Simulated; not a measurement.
# V4F10, a composed functional: a self-consistent calculation at fixed positions

Program: an electronic-structure code (development build), plane waves with its own PAW datasets. The cell is a known structure type with other elements put in, at an estimated volume. It was generated, and needn't be a real material.

## Input

Lengths are in Å, energies in eV and positions fractional. Keys for the starting density, mixing and convergence are left out.

```yaml
crystal:
  lattice:
    - [12.35118614, 0.0, 0.0]
    - [0.0, 4.69086861, 0.0]
    - [0.0, 0.0, 3.8247793]
  atoms:
    - { symbol: V, position: [0.146, 0.09, 0.0] }
    - { symbol: V, position: [0.354, 0.91, 0.5] }
    - { symbol: V, position: [0.854, 0.09, 0.0] }
    - { symbol: V, position: [0.646, 0.91, 0.5] }
    - { symbol: F, position: [0.155, 0.45, 0.92] }
    - { symbol: F, position: [0.345, 0.55, 0.42] }
    - { symbol: F, position: [0.845, 0.45, 0.92] }
    - { symbol: F, position: [0.655, 0.55, 0.42] }
    - { symbol: F, position: [0.5, 0.83, 0.61] }
    - { symbol: F, position: [0.0, 0.17, 0.11] }
    - { symbol: F, position: [0.195, 0.04, 0.46] }
    - { symbol: F, position: [0.305, 0.96, 0.96] }
    - { symbol: F, position: [0.805, 0.04, 0.46] }
    - { symbol: F, position: [0.695, 0.96, 0.96] }
kpoints:
  mp_grid: { grid: [2, 4, 5], shift: [0.0, 0.0, 0.0] }
magnetization:
  spin_polarized: false
scf:
  occupations: { method: fermi_dirac }
  lower_state_search: "off"
hamiltonian:
  pseudopotentials: { kind: paw }
  xc: { exchange: slater, correlation: pbe }
basis:
  ecutwfc: 420
```

## Result

- Free energy: -19187.7350 eV per cell, -1370.5525 eV per atom (its zero depends on the PAW datasets)
- Energy extrapolated to zero smearing: -19187.2691 eV per cell
- Valence electrons: 122
- k-points at the start of the run: 18
- Spin: not polarised

Electrons near each atom are the smooth valence density's integral over a sphere (radii in Å: V 1.40, F 0.96). The spheres may overlap, only waves up to 11 Å⁻¹ are summed, and the values aren't ionic charges.

| Atom | Electrons |
|---|---|
| V 1 | 13.23 |
| V 2 | 13.23 |
| V 3 | 13.23 |
| V 4 | 13.23 |
| F 5 | 6.70 |
| F 6 | 6.70 |
| F 7 | 6.70 |
| F 8 | 6.70 |
| F 9 | 6.72 |
| F 10 | 6.72 |
| F 11 | 6.73 |
| F 12 | 6.73 |
| F 13 | 6.73 |
| F 14 | 6.73 |

Long-wave Fourier components of the smooth valence density, as its integral over the cell times exp(-iG·r), in electrons:

| h k l | d, Å | Re | Im |
|---|---|---|---|
| 2 0 0 | 6.176 | -28.6 | 0.00 |
| 0 1 0 | 4.691 | 41.2 | 0.00 |
| 1 1 0 | 4.385 | 0.00 | -30.7 |
| 1 -1 0 | 4.385 | 0.00 | 30.7 |
| 2 1 0 | 3.735 | -11.8 | 0.00 |
| 2 -1 0 | 3.735 | -11.8 | 0.00 |
| 1 0 1 | 3.654 | 35.6 | -3.03 |
| 1 0 -1 | 3.654 | 35.6 | 3.03 |
| 3 1 0 | 3.094 | 0.00 | 18.7 |
| 3 -1 0 | 3.094 | 0.00 | -18.7 |
| 4 0 0 | 3.088 | -29.8 | 0.00 |
| 0 1 1 | 2.964 | -4.35 | -25.9 |
| 0 1 -1 | 2.964 | 4.35 | -25.9 |
| 1 1 1 | 2.882 | 3.82 | -10.4 |

This state isn't known to be the ground state.
